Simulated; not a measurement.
# Ga4Se6, PBE: a self-consistent calculation at fixed positions

Program: an electronic-structure code (development build), plane waves with its own PAW datasets. The cell is a known structure type with other elements put in, then strained and with its atoms displaced. It was generated, and needn't be a real material.

## Input

Lengths are in Å, energies in eV and positions fractional. Keys for the starting density, mixing and convergence are left out.

```yaml
crystal:
  lattice:
    - [0.005144, 6.447887, 0.002004]
    - [5.595328, -3.219477, -0.005042]
    - [3.667342, 0.00104, -6.057689]
  atoms:
    - { symbol: Ga, position: [0.454856, 0.115626, 0.855312] }
    - { symbol: Ga, position: [0.62973, 0.061581, 0.382526] }
    - { symbol: Ga, position: [0.112536, 0.366429, 0.902248] }
    - { symbol: Ga, position: [0.250467, 0.399159, 0.376302] }
    - { symbol: Se, position: [0.07894, 0.990345, 0.006013] }
    - { symbol: Se, position: [0.924886, 0.989862, 0.511756] }
    - { symbol: Se, position: [0.235646, 0.689713, 0.500317] }
    - { symbol: Se, position: [0.40447, 0.645747, 0.984517] }
    - { symbol: Se, position: [0.747066, 0.335441, 0.003916] }
    - { symbol: Se, position: [0.62064, 0.36519, 0.497952] }
kpoints:
  mp_grid: { grid: [4, 4, 3], shift: [0.0, 0.0, 0.5] }
magnetization:
  spin_polarized: false
scf:
  occupations: { method: fermi_dirac }
  lower_state_search: "off"
hamiltonian:
  pseudopotentials: { kind: paw }
  xc: pbe
basis:
  ecutwfc: 420
```

## Result

- Free energy: -47949.3734 eV per cell, -4794.9373 eV per atom (its zero depends on the PAW datasets)
- Energy extrapolated to zero smearing: -47949.3734 eV per cell
- Valence electrons: 148
- k-points at the start of the run: 26
- Spin: not polarised

Electrons near each atom are the smooth valence density's integral over a sphere (radii in Å: Ga 1.40, Se 1.40). The spheres may overlap, only waves up to 11 Å⁻¹ are summed, and the values aren't ionic charges.

| Atom | Electrons |
|---|---|
| Ga 1 | 12.57 |
| Ga 2 | 12.52 |
| Ga 3 | 12.83 |
| Ga 4 | 12.41 |
| Se 5 | 15.43 |
| Se 6 | 15.34 |
| Se 7 | 15.24 |
| Se 8 | 15.28 |
| Se 9 | 15.31 |
| Se 10 | 15.25 |

Long-wave Fourier components of the smooth valence density, as the integral over the cell of the density times exp(-iG·r), in electrons:

| h k l | d, Å | Re | Im |
|---|---|---|---|
| 0 0 1 | 6.055 | -0.26 | 1.31 |
| 1 0 0 | 5.352 | -5.77 | -12.1 |
| 1 -1 0 | 5.344 | -9.89 | 10.2 |
| 0 1 1 | 5.335 | -1.77 | -5.43 |
| 0 1 0 | 4.787 | 0.26 | -22.7 |
| 1 0 1 | 4.750 | 7.68 | -7.25 |
| 1 -1 -1 | 4.747 | -7.09 | -1.16 |
| 1 0 -1 | 3.535 | -1.44 | -8.35 |
| 1 -1 1 | 3.531 | 7.70 | -4.23 |
| 0 1 2 | 3.510 | 15.4 | -0.52 |
| 1 1 1 | 3.232 | 1.59 | -41.4 |
| 1 -2 -1 | 3.228 | 0.72 | -59.6 |
| 2 -1 0 | 3.224 | 54.6 | 0.56 |
| 0 1 -1 | 3.061 | -4.14 | -6.95 |

This state isn't known to be the ground state.
